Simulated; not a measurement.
# S, PBE: a self-consistent calculation at fixed positions

Program: an electronic-structure code (development build), plane waves with its own PAW datasets. The system is an isolated atom, molecule or cluster in a periodic box.

## Input

Lengths are in Å, energies in eV and positions fractional. Keys for the starting density, mixing and convergence are left out.

```yaml
crystal:
  lattice:
    - [8.560266, 0.0, 0.0]
    - [0.0, 8.499432, 0.0]
    - [0.0, 0.0, 7.725265]
  atoms:
    - { symbol: S, position: [0.400417, 0.737, 0.546953] }
kpoints:
  mp_grid: { grid: [1, 1, 1], shift: [0.0, 0.0, 0.0] }
magnetization:
  spin_polarized: false
scf:
  occupations: { method: fermi_dirac }
  lower_state_search: "off"
hamiltonian:
  pseudopotentials: { kind: paw }
  xc: pbe
basis:
  ecutwfc: 420
```

## Result

- Free energy: -898.3463 eV per cell, -898.3463 eV per atom (its zero depends on the PAW datasets)
- Energy extrapolated to zero smearing: -898.1554 eV per cell
- Valence electrons: 6
- k-points at the start of the run: 1
- Spin: not polarised

Electrons near each atom are the smooth valence density's integral over a sphere (radii in Å: S 1.32). The spheres may overlap, only waves up to 11 Å⁻¹ are summed, and the values aren't ionic charges.

| Atom | Electrons |
|---|---|
| S 1 | 4.69 |

Long-wave Fourier components of the smooth valence density, as its integral over the cell times exp(-iG·r), in electrons:

| h k l | d, Å | Re | Im |
|---|---|---|---|
| 1 0 0 | 8.560 | -4.34 | -3.14 |
| 0 1 0 | 8.499 | -0.44 | 5.33 |
| 0 0 1 | 7.725 | -5.00 | 1.52 |
| 1 1 0 | 6.031 | 3.11 | -3.64 |
| 1 -1 0 | 6.031 | -2.48 | 4.09 |
| 1 0 1 | 5.735 | 4.42 | 1.52 |
| 1 0 -1 | 5.735 | 2.83 | 3.72 |
| 0 1 1 | 5.717 | -0.99 | -4.56 |
| 0 1 -1 | 5.717 | 1.72 | -4.34 |
| 1 1 1 | 4.754 | -1.68 | 3.83 |
| 1 1 -1 | 4.754 | -3.52 | 2.25 |
| 1 -1 1 | 4.754 | 1.03 | -4.05 |
| 1 -1 -1 | 4.754 | 3.11 | -2.79 |
| 2 0 0 | 4.280 | 1.21 | 3.66 |

This state isn't known to be the ground state.
